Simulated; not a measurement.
# Ru4Si4Ti4, a composed functional: a self-consistent calculation at fixed positions

Program: an electronic-structure code (development build), plane waves with its own PAW datasets. The cell is a known structure type with other elements put in, at an estimated volume. It was generated, and needn't be a real material.

## Input

Lengths are in Å, energies in eV and positions fractional. Keys for the starting density, mixing and convergence are left out.

```yaml
crystal:
  lattice:
    - [6.312827, 0.0, 0.0]
    - [0.0, 7.204964, 0.0]
    - [0.0, 0.0, 3.767941]
  atoms:
    - { symbol: Ru, position: [0.142, 0.5609, 0.25] }
    - { symbol: Ru, position: [0.858, 0.4391, 0.75] }
    - { symbol: Ru, position: [0.642, 0.9391, 0.25] }
    - { symbol: Ru, position: [0.358, 0.0609, 0.75] }
    - { symbol: Si, position: [0.7651, 0.6229, 0.25] }
    - { symbol: Si, position: [0.2349, 0.3771, 0.75] }
    - { symbol: Si, position: [0.2651, 0.8771, 0.25] }
    - { symbol: Si, position: [0.7349, 0.1229, 0.75] }
    - { symbol: Ti, position: [0.0212, 0.1803, 0.25] }
    - { symbol: Ti, position: [0.9788, 0.8197, 0.75] }
    - { symbol: Ti, position: [0.5212, 0.3197, 0.25] }
    - { symbol: Ti, position: [0.4788, 0.6803, 0.75] }
kpoints:
  mp_grid: { grid: [3, 3, 5], shift: [0.0, 0.5, 0.0] }
magnetization:
  spin_polarized: false
scf:
  occupations: { method: fermi_dirac }
  lower_state_search: "off"
hamiltonian:
  pseudopotentials: { kind: paw }
  xc:
    exchange: { pbe: { weight: 1.0, kappa: 0.6, mu: 0.2543 } }
    correlation: lyp
basis:
  ecutwfc: 420
```

## Result

- Free energy: -36170.8186 eV per cell, -3014.2349 eV per atom (its zero depends on the PAW datasets)
- Energy extrapolated to zero smearing: -36170.6432 eV per cell
- Valence electrons: 128
- k-points at the start of the run: 12
- Spin: not polarised

Electrons near each atom are the smooth valence density's integral over a sphere (radii in Å: Ru 1.40, Si 1.40, Ti 1.40). The spheres may overlap, only waves up to 11 Å⁻¹ are summed, and the values aren't ionic charges.

| Atom | Electrons |
|---|---|
| Ru 1 | 15.59 |
| Ru 2 | 15.59 |
| Ru 3 | 15.59 |
| Ru 4 | 15.59 |
| Si 5 | 4.13 |
| Si 6 | 4.13 |
| Si 7 | 4.13 |
| Si 8 | 4.13 |
| Ti 9 | 10.98 |
| Ti 10 | 10.98 |
| Ti 11 | 10.98 |
| Ti 12 | 10.98 |

Long-wave Fourier components of the smooth valence density, as its integral over the cell times exp(-iG·r), in electrons:

| h k l | d, Å | Re | Im |
|---|---|---|---|
| 1 1 0 | 4.748 | -14.7 | 0.00 |
| 1 -1 0 | 4.748 | -14.7 | 0.00 |
| 0 2 0 | 3.603 | 11.2 | 0.00 |
| 0 1 1 | 3.339 | -8.66 | 0.00 |
| 0 1 -1 | 3.339 | 8.66 | 0.00 |
| 2 0 0 | 3.156 | 15.5 | 0.00 |
| 1 2 0 | 3.129 | -19.8 | 0.00 |
| 1 -2 0 | 3.129 | 19.8 | 0.00 |
| 1 1 1 | 2.951 | 22.9 | 0.00 |
| 1 1 -1 | 2.951 | -22.9 | 0.00 |
| 1 -1 1 | 2.951 | 22.9 | 0.00 |
| 1 -1 -1 | 2.951 | -22.9 | 0.00 |
| 2 1 0 | 2.891 | 6.39 | 0.00 |
| 2 -1 0 | 2.891 | -6.39 | 0.00 |

This state isn't known to be the ground state.
